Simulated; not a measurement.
# TlCs2F6Hg, r2SCANh: a self-consistent calculation at fixed positions

Program: an electronic-structure code (development build), plane waves with its own PAW datasets. The cell is a known structure type with other elements put in, at an estimated volume. It was generated, and needn't be a real material.

## Input

Lengths are in Å, energies in eV and positions fractional. Keys for the starting density, mixing and convergence are left out.

```yaml
crystal:
  lattice:
    - [0.0, 4.7708, 4.7708]
    - [4.7708, 0.0, 4.7708]
    - [4.7708, 4.7708, 0.0]
  atoms:
    - { symbol: Tl, position: [0.5, 0.5, 0.5] }
    - { symbol: Cs, position: [0.25, 0.25, 0.25] }
    - { symbol: Cs, position: [0.75, 0.75, 0.75] }
    - { symbol: F, position: [0.77, 0.23, 0.23] }
    - { symbol: F, position: [0.23, 0.77, 0.23] }
    - { symbol: F, position: [0.23, 0.77, 0.77] }
    - { symbol: F, position: [0.77, 0.23, 0.77] }
    - { symbol: F, position: [0.23, 0.23, 0.77] }
    - { symbol: F, position: [0.77, 0.77, 0.23] }
    - { symbol: Hg, position: [0.0, 0.0, 0.0] }
kpoints:
  mp_grid: { grid: [2, 2, 2], shift: [0, 0, 0] }
magnetization:
  spin_polarized: false
scf:
  occupations: { method: gaussian, width: 0.0686 }
hamiltonian:
  pseudopotentials: { kind: paw }
  xc: r2scanh
basis:
  ecutwfc: 500
```

## Result

The hybrid ran on the mesh above. Its free energy and density were then corrected to a 3×3×3 mesh, by adding the change that an r2SCAN run showed between the two meshes.

- Free energy: -41518.1351 eV per cell, -4151.8135 eV per atom (its zero depends on the PAW datasets)
- Valence electrons: 93
- k-points at the start of the run: 3
- Spin: not polarised

Electrons near each atom are the smooth valence density's integral over a sphere (radii in Å: Tl 1.40, Cs 1.40, F 0.96, Hg 1.40). The spheres may overlap, only waves up to 11 Å⁻¹ are summed, and the values aren't ionic charges.

| Atom | Electrons |
|---|---|
| Tl 1 | 11.01 |
| Cs 2 | 6.66 |
| Cs 3 | 6.66 |
| F 4 | 6.68 |
| F 5 | 6.68 |
| F 6 | 6.68 |
| F 7 | 6.68 |
| F 8 | 6.68 |
| F 9 | 6.68 |
| Hg 10 | 18.51 |

Long-wave Fourier components of the smooth valence density, as its integral over the cell times exp(-iG·r), in electrons:

| h k l | d, Å | Re | Im |
|---|---|---|---|
| 0 0 1 | 5.509 | 11.6 | 0.00 |
| 0 1 0 | 5.509 | 11.6 | 0.00 |
| 1 0 0 | 5.509 | 11.6 | 0.00 |
| 1 1 1 | 5.509 | 11.6 | 0.00 |
| 0 1 1 | 4.771 | 28.1 | 0.00 |
| 1 0 1 | 4.771 | 28.1 | 0.00 |
| 1 1 0 | 4.771 | 28.1 | 0.00 |
| 0 1 -1 | 3.373 | 17.6 | 0.00 |
| 1 0 -1 | 3.373 | 17.6 | 0.00 |
| 1 1 2 | 3.373 | 17.6 | 0.00 |
| 1 2 1 | 3.373 | 17.6 | 0.00 |
| 1 -1 0 | 3.373 | 17.6 | 0.00 |
| 2 1 1 | 3.373 | 17.6 | 0.00 |
| 0 1 2 | 2.877 | 4.14 | 0.00 |

This state isn't known to be the ground state.
